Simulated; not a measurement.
# As2SrCo2, a composed functional: a self-consistent calculation at fixed positions

Program: an electronic-structure code (development build), plane waves with its own PAW datasets. The cell is a slab in vacuum. It was generated, and needn't be a real material.

## Input

Lengths are in Å, energies in eV and positions fractional. Keys for the starting density, mixing and convergence are left out.

```yaml
crystal:
  lattice:
    - [6.50926, 0.0, 0.0]
    - [-1.250697, -3.687322, 0.0]
    - [0.0, 0.0, 16.512907]
  atoms:
    - { symbol: As, position: [0.386983, 0.680934, 0.107667] }
    - { symbol: As, position: [0.84644, 0.434691, 0.170251] }
    - { symbol: Sr, position: [0.01965, 0.999389, 0.0249] }
    - { symbol: Co, position: [0.659059, 0.808042, 0.191887] }
    - { symbol: Co, position: [0.563019, 0.283534, 0.080071] }
kpoints:
  mp_grid: { grid: [3, 5, 1], shift: [0.0, 0.0, 0.0] }
magnetization:
  spin_polarized: false
scf:
  occupations: { method: fermi_dirac, width: 0.0368 }
hamiltonian:
  pseudopotentials: { kind: paw }
  xc:
    exchange: { pbe: { weight: 1.0, kappa: 0.604, mu: 0.2576 } }
    correlation: pbe
basis:
  ecutwfc: 420
```

## Result

- Free energy: -23572.1655 eV per cell, -4714.4331 eV per atom (its zero depends on the PAW datasets)
- Energy extrapolated to zero smearing: -23572.1444 eV per cell
- Valence electrons: 74
- k-points at the start of the run: 8
- Spin: not polarised

Electrons near each atom are the smooth valence density's integral over a sphere (radii in Å: As 1.40, Sr 1.40, Co 1.39). The spheres may overlap, only waves up to 11 Å⁻¹ are summed, and the values aren't ionic charges.

| Atom | Electrons |
|---|---|
| As 1 | 14.34 |
| As 2 | 14.24 |
| Sr 3 | 7.97 |
| Co 4 | 16.82 |
| Co 5 | 16.80 |

Long-wave Fourier components of the smooth valence density, as its integral over the cell times exp(-iG·r), in electrons:

| h k l | d, Å | Re | Im |
|---|---|---|---|
| 0 0 1 | 16.513 | 48.8 | -47.6 |
| 0 0 2 | 8.257 | 0.33 | -53.0 |
| 1 0 0 | 6.164 | -17.9 | 20.6 |
| 1 0 1 | 5.775 | 6.55 | 20.6 |
| 1 0 -1 | 5.775 | -31.5 | -5.57 |
| 0 0 3 | 5.504 | -24.9 | -22.8 |
| 1 0 2 | 4.939 | 12.9 | 3.70 |
| 1 0 -2 | 4.939 | -14.7 | -32.7 |
| 0 0 4 | 4.128 | -15.3 | 3.23 |
| 1 0 3 | 4.106 | 0.86 | -2.12 |
| 1 0 -3 | 4.106 | 16.7 | -32.7 |
| 1 -1 0 | 3.737 | -1.46 | 1.70 |
| 0 1 0 | 3.687 | -7.52 | 5.12 |
| 1 -1 1 | 3.645 | 4.39 | 0.04 |

This state isn't known to be the ground state.
